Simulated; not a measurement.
# Ho4In2, PBE: a self-consistent calculation at fixed positions

Program: an electronic-structure code (development build), plane waves with its own PAW datasets. The cell is strained, with displaced atoms. It was generated, and needn't be a real material.

## Input

Lengths are in Å, energies in eV and positions fractional. Keys for the starting density, mixing and convergence are left out.

```yaml
crystal:
  lattice:
    - [5.470453, -0.022513, -0.024055]
    - [-2.754723, 4.645564, 0.025083]
    - [-0.030128, 0.018882, 6.882784]
  atoms:
    - { symbol: Ho, position: [0.97595, 0.925048, 0.015158] }
    - { symbol: Ho, position: [0.023656, 0.988989, 0.534842] }
    - { symbol: Ho, position: [0.333932, 0.677279, 0.731665] }
    - { symbol: Ho, position: [0.669584, 0.375581, 0.267648] }
    - { symbol: In, position: [0.271528, 0.59603, 0.244778] }
    - { symbol: In, position: [0.6342, 0.340251, 0.734865] }
kpoints:
  mp_grid: { grid: [4, 4, 3], shift: [0.0, 0.5, 0.5] }
magnetization:
  spin_polarized: false
scf:
  occupations: { method: fermi_dirac }
  lower_state_search: "off"
hamiltonian:
  pseudopotentials: { kind: paw }
  xc: pbe
basis:
  ecutwfc: 420
```

## Result

- Free energy: -56465.4843 eV per cell, -9410.9140 eV per atom (its zero depends on the PAW datasets)
- Energy extrapolated to zero smearing: -56464.1471 eV per cell
- Valence electrons: 110
- k-points at the start of the run: 24
- Spin: not polarised

Electrons near each atom are the smooth valence density's integral over a sphere (radii in Å: Ho 1.40, In 1.40). The spheres may overlap, only waves up to 11 Å⁻¹ are summed, and the values aren't ionic charges.

| Atom | Electrons |
|---|---|
| Ho 1 | 18.94 |
| Ho 2 | 18.97 |
| Ho 3 | 18.97 |
| Ho 4 | 19.01 |
| In 5 | 11.56 |
| In 6 | 11.59 |

Long-wave Fourier components of the smooth valence density, as its integral over the cell times exp(-iG·r), in electrons:

| h k l | d, Å | Re | Im |
|---|---|---|---|
| 0 0 1 | 6.883 | -4.64 | 2.26 |
| 1 -1 0 | 4.728 | 11.4 | -12.1 |
| 1 0 0 | 4.694 | 8.72 | -2.26 |
| 0 1 0 | 4.634 | -1.37 | 9.39 |
| 1 -1 -1 | 3.916 | 12.2 | 0.50 |
| 1 0 -1 | 3.886 | -9.32 | 7.03 |
| 1 -1 1 | 3.878 | -9.25 | -1.13 |
| 1 0 1 | 3.869 | 14.5 | 0.44 |
| 0 1 1 | 3.854 | -10.7 | 15.5 |
| 0 1 -1 | 3.834 | 12.4 | -2.40 |
| 0 0 2 | 3.441 | -17.8 | -11.3 |
| 1 -1 -2 | 2.796 | 36.5 | 1.79 |
| 1 0 -2 | 2.782 | 46.8 | 8.55 |
| 0 1 2 | 2.770 | 51.9 | -1.32 |

This state isn't known to be the ground state.
